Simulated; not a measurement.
# Y, ωPBEh: a self-consistent calculation at fixed positions

Program: an electronic-structure code (development build), plane waves with its own PAW datasets. The cell is a known structure type with other elements put in, then strained and with its atoms displaced. It was generated, and needn't be a real material.

## Input

Lengths are in Å, energies in eV and positions fractional. Keys for the starting density, mixing and convergence are left out.

```yaml
crystal:
  lattice:
    - [-0.013215, 2.531521, 2.551684]
    - [2.453561, 0.041057, 2.497411]
    - [2.444189, 2.467877, 0.050429]
  atoms:
    - { symbol: "Y", position: [0.96896, 0.003157, 0.991301] }
kpoints:
  mp_grid: { grid: [4, 4, 4], shift: [0, 0, 0] }
magnetization:
  spin_polarized: false
scf:
  occupations: { method: fermi_dirac }
hamiltonian:
  pseudopotentials: { kind: paw }
  xc: wpbeh
basis:
  ecutwfc: 420
```

## Result

The hybrid ran on the mesh above. Its free energy and density were then corrected to a 6×6×6 mesh, by adding the change that a PBE run showed between the two meshes.

- Free energy: -3849.9306 eV per cell, -3849.9306 eV per atom (its zero depends on the PAW datasets)
- Valence electrons: 11
- k-points at the start of the run: 36
- Spin: not polarised

Electrons near each atom are the smooth valence density's integral over a sphere (radii in Å: Y 1.40). The spheres may overlap, only waves up to 11 Å⁻¹ are summed, and the values aren't ionic charges.

| Atom | Electrons |
|---|---|
| Y 1 | 8.88 |

Long-wave Fourier components of the smooth valence density, as its integral over the cell times exp(-iG·r), in electrons:

| h k l | d, Å | Re | Im |
|---|---|---|---|
| 1 0 0 | 2.911 | 4.88 | 0.96 |
| 1 1 1 | 2.890 | 4.80 | 1.12 |
| 0 1 0 | 2.828 | 4.80 | -0.10 |
| 0 0 1 | 2.814 | 4.77 | 0.26 |
| 1 1 0 | 2.498 | 4.08 | 0.72 |
| 1 0 1 | 2.478 | 3.97 | 1.01 |
| 0 1 1 | 2.455 | 4.06 | 0.14 |
| 2 1 1 | 1.797 | 2.10 | 0.95 |
| 1 0 -1 | 1.752 | 2.11 | 0.30 |
| 1 -1 0 | 1.752 | 2.08 | 0.45 |
| 1 2 1 | 1.750 | 2.08 | 0.44 |
| 1 1 2 | 1.736 | 1.99 | 0.58 |
| 0 1 -1 | 1.723 | 2.02 | -0.15 |
| 2 1 0 | 1.522 | 1.23 | 0.48 |

This state isn't known to be the ground state.
